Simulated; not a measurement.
# PrTe, r2SCAN: a self-consistent calculation at fixed positions

Program: an electronic-structure code (development build), plane waves with its own PAW datasets. The cell is a known structure type with other elements put in, then strained and with its atoms displaced. It was generated, and needn't be a real material.

## Input

Lengths are in Å, energies in eV and positions fractional. Keys for the starting density, mixing and convergence are left out.

```yaml
crystal:
  lattice:
    - [-0.000753, 3.141836, 3.127015]
    - [3.134601, 0.01514, 3.111122]
    - [3.149522, 3.140864, 0.000219]
  atoms:
    - { symbol: Pr, position: [0.998111, 0.972133, 0.060475], spin: 2.0 }
    - { symbol: Te, position: [0.473745, 0.483022, 0.526386], spin: 0.0 }
kpoints:
  mp_grid: { grid: [5, 5, 5], shift: [0.0, 0.0, 0.5] }
magnetization:
  spin_polarized: true
scf:
  occupations: { method: fermi_dirac, width: 0.0406 }
hamiltonian:
  pseudopotentials: { kind: paw }
  xc: r2scan
basis:
  ecutwfc: 500
```

## Result

- Free energy: -13947.0616 eV per cell, -6973.5308 eV per atom (its zero depends on the PAW datasets)
- Energy extrapolated to zero smearing: -13947.0525 eV per cell
- Valence electrons: 29
- k-points at the start of the run: 63
- Spin: collinear
- Total spin moment of the cell: about 2.7 μB

Electrons near each atom are the smooth valence density's integral over a sphere (radii in Å: Pr 1.40, Te 1.40). The spheres may overlap, only waves up to 11 Å⁻¹ are summed, and the values aren't ionic charges. The spin moments are the program's own, from other spheres that don't overlap.

| Atom | Electrons | Spin moment, μB |
|---|---|---|
| Pr 1 | 10.54 | 2.45 |
| Te 2 | 14.36 | -0.03 |

Long-wave Fourier components of the smooth valence density, as the integral over the cell of the density times exp(-iG·r), in electrons:

| h k l | d, Å | Re | Im |
|---|---|---|---|
| 1 0 0 | 3.623 | -3.67 | -1.72 |
| 1 1 1 | 3.622 | -3.89 | -2.54 |
| 0 0 1 | 3.621 | -4.18 | -0.85 |
| 0 1 0 | 3.599 | -3.86 | 0.08 |
| 0 1 1 | 3.142 | 15.7 | -1.82 |
| 1 0 1 | 3.134 | 15.4 | -2.18 |
| 1 1 0 | 3.119 | 15.3 | 3.73 |
| 1 1 2 | 2.224 | 9.63 | -2.22 |
| 1 0 -1 | 2.219 | 9.53 | 3.49 |
| 2 1 1 | 2.216 | 9.81 | 1.23 |
| 1 -1 0 | 2.214 | 10.0 | -0.14 |
| 1 2 1 | 2.208 | 9.91 | 1.37 |
| 0 1 -1 | 2.205 | 9.29 | 3.54 |
| 0 1 2 | 1.897 | -3.55 | 0.02 |

This state isn't known to be the ground state. An open f shell has many self-consistent states, and a run often ends in a higher one.
